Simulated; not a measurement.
# P2Ir2BaNi, PBEsol: a self-consistent calculation at fixed positions

Program: an electronic-structure code (development build), plane waves with its own PAW datasets. The cell is a crystal's, with a point defect. It was generated, and needn't be a real material.

## Input

Lengths are in Å, energies in eV and positions fractional. Keys for the starting density, mixing and convergence are left out.

```yaml
crystal:
  lattice:
    - [-0.076612, 4.024266, -0.077474]
    - [4.02479, -0.076612, -0.055881]
    - [2.063108, 2.097244, -6.554989]
  atoms:
    - { symbol: P, position: [0.380425, 0.339609, 0.289385] }
    - { symbol: P, position: [0.644524, 0.627845, 0.699284] }
    - { symbol: Ir, position: [0.75195, 0.24481, 0.495446] }
    - { symbol: Ir, position: [0.243957, 0.746579, 0.496894] }
    - { symbol: Ba, position: [0.005781, 0.997572, 0.989504] }
    - { symbol: Ni, position: [0.561257, 0.454039, 0.975115] }
kpoints:
  mp_grid: { grid: [5, 5, 3], shift: [0.0, 0.0, 0.0] }
magnetization:
  spin_polarized: false
scf:
  occupations: { method: tetrahedron }
  lower_state_search: "off"
hamiltonian:
  pseudopotentials: { kind: paw }
  xc: pbesol
total_charge: -1
basis:
  ecutwfc: 420
```

## Result

- Free energy: -36732.8299 eV per cell, -6122.1383 eV per atom (its zero depends on the PAW datasets)
- Valence electrons: 73
- k-points at the start of the run: 38
- Spin: not polarised

Electrons near each atom are the smooth valence density's integral over a sphere (radii in Å: P 1.39, Ir 1.40, Ba 1.40, Ni 1.38). The spheres may overlap, only waves up to 11 Å⁻¹ are summed, and the values aren't ionic charges.

| Atom | Electrons |
|---|---|
| P 1 | 5.40 |
| P 2 | 6.15 |
| Ir 3 | 16.30 |
| Ir 4 | 16.30 |
| Ba 5 | 7.63 |
| Ni 6 | 18.83 |

Long-wave Fourier components of the smooth valence density, as its integral over the cell times exp(-iG·r), in electrons:

| h k l | d, Å | Re | Im |
|---|---|---|---|
| 0 0 1 | 6.483 | -7.90 | 2.35 |
| 1 0 1 | 3.883 | -13.1 | 3.67 |
| 0 1 1 | 3.873 | -12.0 | -6.57 |
| 0 1 0 | 3.810 | -12.6 | -4.54 |
| 1 0 0 | 3.798 | -12.0 | 5.77 |
| 0 0 2 | 3.241 | 35.1 | 5.70 |
| 1 0 2 | 3.002 | -6.57 | 1.26 |
| 0 1 2 | 2.987 | -4.40 | -6.66 |
| 0 1 -1 | 2.903 | -7.22 | -1.69 |
| 1 -1 0 | 2.900 | -2.46 | -8.91 |
| 1 0 -1 | 2.888 | -6.12 | 6.29 |
| 1 1 1 | 2.789 | 0.52 | -0.08 |
| 1 -1 1 | 2.655 | 30.3 | -5.94 |
| 1 -1 -1 | 2.640 | 28.0 | -10.3 |

This state isn't known to be the ground state.
